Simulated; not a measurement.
# CK, PBE: a self-consistent calculation at fixed positions

Program: an electronic-structure code (development build), plane waves with its own PAW datasets. The system is an isolated atom, molecule or cluster in a periodic box.

## Input

Lengths are in Å, energies in eV and positions fractional. Keys for the starting density, mixing and convergence are left out.

```yaml
crystal:
  lattice:
    - [11.23286, 0.0, 0.0]
    - [0.0, 10.130241, 0.0]
    - [0.0, 0.0, 12.4725]
  atoms:
    - { symbol: C, position: [0.56873717, 0.53146975, 0.39712187], spin: 1.0 }
    - { symbol: K, position: [0.43126283, 0.46853025, 0.60287813] }
kpoints:
  mp_grid: { grid: [1, 1, 1], shift: [0.0, 0.0, 0.0] }
magnetization:
  spin_polarized: true
scf:
  occupations: { method: gaussian, width: 0.0424 }
hamiltonian:
  pseudopotentials: { kind: paw }
  xc: pbe
basis:
  ecutwfc: 420
```

## Result

- Free energy: -1782.0928 eV per cell, -891.0464 eV per atom (its zero depends on the PAW datasets)
- Energy extrapolated to zero smearing: -1782.0928 eV per cell
- Valence electrons: 13
- k-points at the start of the run: 1
- Spin: collinear
- Total spin moment of the cell: about 3.0 μB

Electrons near each atom are the smooth valence density's integral over a sphere (radii in Å: C 1.06, K 1.40). The spheres may overlap, only waves up to 11 Å⁻¹ are summed, and the values aren't ionic charges. The spin moments are the program's own, from other spheres that don't overlap.

| Atom | Electrons | Spin moment, μB |
|---|---|---|
| C 1 | 3.06 | 2.11 |
| K 2 | 7.78 | 0.05 |

Long-wave Fourier components of the smooth valence density, as its integral over the cell times exp(-iG·r), in electrons:

| h k l | d, Å | Re | Im |
|---|---|---|---|
| 0 0 1 | 12.473 | -10.0 | 2.16 |
| 1 0 0 | 11.233 | -11.3 | -1.50 |
| 0 1 0 | 10.130 | -12.0 | -0.70 |
| 1 0 1 | 8.347 | 11.6 | -0.77 |
| 1 0 -1 | 8.347 | 5.74 | 3.09 |
| 0 1 1 | 7.863 | 10.6 | -1.55 |
| 0 1 -1 | 7.863 | 7.89 | 2.64 |
| 1 1 0 | 7.523 | 9.47 | 2.09 |
| 1 -1 0 | 7.523 | 11.4 | 0.83 |
| 1 1 1 | 6.442 | -11.3 | 0.06 |
| 1 1 -1 | 6.442 | -3.39 | -3.29 |
| 1 -1 1 | 6.442 | -10.3 | 1.42 |
| 1 -1 -1 | 6.442 | -7.23 | -2.70 |
| 0 0 2 | 6.236 | 3.17 | -3.31 |

This state isn't known to be the ground state.
